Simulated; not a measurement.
# OsMgBa2O6, PBE: a self-consistent calculation at fixed positions

Program: an electronic-structure code (development build), plane waves with its own PAW datasets. The cell is a known structure type with other elements put in, at an estimated volume. It was generated, and needn't be a real material.

## Input

Lengths are in Å, energies in eV and positions fractional. Keys for the starting density, mixing and convergence are left out.

```yaml
crystal:
  lattice:
    - [0.0, 3.97301746, 3.97301746]
    - [3.97301746, 0.0, 3.97301746]
    - [3.97301746, 3.97301746, 0.0]
  atoms:
    - { symbol: Os, position: [0.0, 0.0, 0.0], spin: 2.0 }
    - { symbol: Mg, position: [0.5, 0.5, 0.5] }
    - { symbol: Ba, position: [0.25, 0.25, 0.25] }
    - { symbol: Ba, position: [0.75, 0.75, 0.75] }
    - { symbol: O, position: [0.764282755, 0.235717245, 0.235717245] }
    - { symbol: O, position: [0.235717245, 0.764282755, 0.764282755] }
    - { symbol: O, position: [0.235717245, 0.764282755, 0.235717245] }
    - { symbol: O, position: [0.764282755, 0.235717245, 0.764282755] }
    - { symbol: O, position: [0.235717245, 0.235717245, 0.764282755] }
    - { symbol: O, position: [0.764282755, 0.764282755, 0.235717245] }
kpoints:
  mp_grid: { grid: [4, 4, 4], shift: [0.0, 0.0, 0.0] }
magnetization:
  spin_polarized: true
scf:
  occupations: { method: fermi_dirac, width: 0.0101 }
hamiltonian:
  pseudopotentials: { kind: paw }
  xc: pbe
basis:
  ecutwfc: 420
```

## Result

- Free energy: -28618.8179 eV per cell, -2861.8818 eV per atom (its zero depends on the PAW datasets)
- Energy extrapolated to zero smearing: -28618.8167 eV per cell
- Valence electrons: 82
- k-points at the start of the run: 8
- Spin: collinear
- Total spin moment of the cell: about 1.9 μB

Electrons near each atom are the smooth valence density's integral over a sphere (radii in Å: Os 1.40, Mg 1.40, Ba 1.40, O 0.95). The spheres may overlap, only waves up to 11 Å⁻¹ are summed, and the values aren't ionic charges. The spin moments are the program's own, from other spheres that don't overlap.

| Atom | Electrons | Spin moment, μB |
|---|---|---|
| Os 1 | 16.39 | 0.73 |
| Mg 2 | 9.55 | 0.00 |
| Ba 3 | 7.45 | 0.02 |
| Ba 4 | 7.45 | 0.02 |
| O 5 | 5.78 | 0.08 |
| O 6 | 5.78 | 0.08 |
| O 7 | 5.78 | 0.08 |
| O 8 | 5.78 | 0.08 |
| O 9 | 5.78 | 0.08 |
| O 10 | 5.78 | 0.08 |

Long-wave Fourier components of the smooth valence density, as its integral over the cell times exp(-iG·r), in electrons:

| h k l | d, Å | Re | Im |
|---|---|---|---|
| 0 1 0 | 4.588 | 6.60 | 0.00 |
| 1 0 0 | 4.588 | 6.60 | 0.00 |
| 0 0 1 | 4.588 | 6.60 | 0.00 |
| 1 1 1 | 4.588 | 6.60 | 0.00 |
| 0 1 1 | 3.973 | 19.0 | 0.00 |
| 1 0 1 | 3.973 | 19.0 | 0.00 |
| 1 1 0 | 3.973 | 19.0 | 0.00 |
| 0 1 -1 | 2.809 | 12.8 | 0.00 |
| 1 0 -1 | 2.809 | 12.8 | 0.00 |
| 1 2 1 | 2.809 | 12.8 | 0.00 |
| 1 -1 0 | 2.809 | 12.8 | 0.00 |
| 2 1 1 | 2.809 | 12.8 | 0.00 |
| 1 1 2 | 2.809 | 12.8 | 0.00 |
| 0 2 1 | 2.396 | -0.24 | 0.00 |

This state isn't known to be the ground state.
